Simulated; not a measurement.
# Ni2Br4Cu, RPBE: a self-consistent calculation at fixed positions

Program: an electronic-structure code (development build), plane waves with its own PAW datasets. The cell is a crystal's, with a point defect. It was generated, and needn't be a real material.

## Input

Lengths are in Å, energies in eV and positions fractional. Keys for the starting density, mixing and convergence are left out.

```yaml
crystal:
  lattice:
    - [5.740765, 3.333601, -0.0677]
    - [-1.898996, 3.308327, 0.033002]
    - [-1.988968, 1.113402, 6.321985]
  atoms:
    - { symbol: Ni, position: [0.992874, 0.016359, 9.0e-06] }
    - { symbol: Ni, position: [0.499258, 0.486452, 0.007541] }
    - { symbol: Br, position: [0.129382, 0.628927, 0.762525] }
    - { symbol: Br, position: [0.634724, 0.114707, 0.770133] }
    - { symbol: Br, position: [0.371899, 0.874014, 0.239124] }
    - { symbol: Br, position: [0.878804, 0.377163, 0.229835] }
    - { symbol: Cu, position: [0.19219, 0.196247, 0.465578] }
kpoints:
  mp_grid: { grid: [3, 5, 3], shift: [0.0, 0.0, 0.5] }
magnetization:
  spin_polarized: false
scf:
  occupations: { method: fermi_dirac }
  lower_state_search: "off"
hamiltonian:
  pseudopotentials: { kind: paw }
  xc: rpbe
basis:
  ecutwfc: 420
```

## Result

- Free energy: -29477.9713 eV per cell, -4211.1388 eV per atom (its zero depends on the PAW datasets)
- Energy extrapolated to zero smearing: -29477.7811 eV per cell
- Valence electrons: 83
- k-points at the start of the run: 23
- Spin: not polarised

Electrons near each atom are the smooth valence density's integral over a sphere (radii in Å: Ni 1.38, Br 1.40, Cu 1.40). The spheres may overlap, only waves up to 11 Å⁻¹ are summed, and the values aren't ionic charges.

| Atom | Electrons |
|---|---|
| Ni 1 | 17.19 |
| Ni 2 | 17.14 |
| Br 3 | 6.11 |
| Br 4 | 6.07 |
| Br 5 | 6.10 |
| Br 6 | 6.18 |
| Cu 7 | 18.25 |

Long-wave Fourier components of the smooth valence density, as its integral over the cell times exp(-iG·r), in electrons:

| h k l | d, Å | Re | Im |
|---|---|---|---|
| 1 0 0 | 6.514 | 6.59 | -15.9 |
| 0 0 1 | 6.293 | 18.4 | -4.54 |
| 1 0 -1 | 5.037 | -2.11 | 17.1 |
| 1 0 1 | 4.144 | -9.13 | 15.2 |
| 0 1 1 | 3.668 | -8.53 | 11.3 |
| 0 1 0 | 3.633 | 5.38 | -17.2 |
| 1 -1 -1 | 3.264 | 12.3 | 4.50 |
| 1 1 0 | 3.262 | 16.7 | -9.26 |
| 2 0 0 | 3.257 | 16.3 | -8.63 |
| 2 0 -1 | 3.151 | 28.3 | 9.89 |
| 0 0 2 | 3.146 | 29.1 | 5.00 |
| 1 1 1 | 3.132 | 24.5 | 11.8 |
| 1 -1 0 | 3.091 | 30.1 | 1.70 |
| 1 0 -2 | 3.075 | -1.12 | -14.8 |

This state isn't known to be the ground state.
